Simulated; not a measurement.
# Cl10Cs3ORe2As, r2SCAN +U: a self-consistent calculation at fixed positions

Program: an electronic-structure code (development build), plane waves with its own PAW datasets. The cell is a crystal's, with a point defect. It was generated, and needn't be a real material.

## Input

Lengths are in Å, energies in eV and positions fractional. Keys for the starting density, mixing and convergence are left out.

```yaml
crystal:
  lattice:
    - [-0.016456, 7.682723, -0.012427]
    - [7.674808, -0.016456, 0.018179]
    - [3.807648, 3.84785, -9.181889]
  atoms:
    - { symbol: Cl, position: [0.236701, 0.234822, 0.522671] }
    - { symbol: Cl, position: [0.759819, 0.762027, 0.479989] }
    - { symbol: Cs, position: [0.506333, 0.500505, 0.000277] }
    - { symbol: O, position: [0.995502, 0.00152, 0.000854] }
    - { symbol: Cs, position: [0.742667, 0.242161, 0.504019] }
    - { symbol: Cs, position: [0.253804, 0.752045, 0.497541] }
    - { symbol: Cl, position: [0.330989, 0.339969, 0.775215] }
    - { symbol: Cl, position: [0.339466, 0.880661, 0.775222] }
    - { symbol: Cl, position: [0.889951, 0.888597, 0.777224] }
    - { symbol: Cl, position: [0.882163, 0.33986, 0.776851] }
    - { symbol: Cl, position: [0.664297, 0.113235, 0.219684] }
    - { symbol: Cl, position: [0.662609, 0.660285, 0.223749] }
    - { symbol: Cl, position: [0.11739, 0.661619, 0.216993] }
    - { symbol: Cl, position: [0.11804, 0.112686, 0.220681] }
    - { symbol: Re, position: [0.10537, 0.105358, 0.792166] }
    - { symbol: Re, position: [0.892517, 0.896927, 0.208991] }
    - { symbol: As, position: [0.975033, 0.627322, 0.033465] }
kpoints:
  mp_grid: { grid: [3, 3, 2], shift: [0.5, 0.0, 0.0] }
magnetization:
  spin_polarized: false
scf:
  occupations: { method: gaussian, width: 0.1018 }
  lower_state_search: "off"
hamiltonian:
  pseudopotentials: { kind: paw }
  xc: r2scan
  hubbard: { projectors: atomic, sites: [{ species: Re, l: d, u_eff: 1.59 }] }
basis:
  ecutwfc: 500
```

## Result

- Free energy: -55101.8095 eV per cell, -3241.2829 eV per atom (its zero depends on the PAW datasets)
- Energy extrapolated to zero smearing: -55101.7795 eV per cell
- Valence electrons: 148
- k-points at the start of the run: 10
- Spin: not polarised

Electrons near each atom are the smooth valence density's integral over a sphere (radii in Å: Cl 1.28, Cs 1.40, O 0.95, Re 1.40, As 1.40). The spheres may overlap, only waves up to 11 Å⁻¹ are summed, and the values aren't ionic charges.

| Atom | Electrons |
|---|---|
| Cl 1 | 6.22 |
| Cl 2 | 6.22 |
| Cs 3 | 6.67 |
| O 4 | 5.69 |
| Cs 5 | 6.67 |
| Cs 6 | 6.67 |
| Cl 7 | 6.23 |
| Cl 8 | 6.20 |
| Cl 9 | 6.22 |
| Cl 10 | 6.21 |
| Cl 11 | 6.22 |
| Cl 12 | 6.20 |
| Cl 13 | 6.18 |
| Cl 14 | 6.21 |
| Re 15 | 13.55 |
| Re 16 | 13.61 |
| As 17 | 13.41 |

Eigenvalues of the Hubbard occupation matrices (for one spin):

- Re 15 5d: 0.54 0.56 0.64 0.66 0.87
- Re 16 5d: 0.52 0.55 0.64 0.77 0.83

Long-wave Fourier components of the smooth valence density, as its integral over the cell times exp(-iG·r), in electrons:

| h k l | d, Å | Re | Im |
|---|---|---|---|
| 0 0 1 | 9.185 | 15.1 | -2.57 |
| 1 0 1 | 7.096 | 40.3 | -0.04 |
| 0 1 0 | 7.093 | 17.2 | 9.48 |
| 1 0 0 | 7.080 | 38.9 | 2.45 |
| 0 1 1 | 7.070 | 18.3 | 10.8 |
| 1 -1 0 | 5.441 | 28.3 | -9.75 |
| 1 1 1 | 5.418 | 27.6 | 9.58 |
| 0 1 -1 | 4.797 | -25.0 | 7.12 |
| 1 0 2 | 4.796 | -2.46 | -2.76 |
| 1 0 -1 | 4.781 | -2.42 | 4.42 |
| 0 1 2 | 4.776 | -18.3 | 11.6 |
| 1 -1 1 | 4.693 | 7.80 | -8.49 |
| 1 -1 -1 | 4.670 | 11.9 | -10.9 |
| 1 1 0 | 4.669 | 7.24 | 7.11 |

This state isn't known to be the ground state.
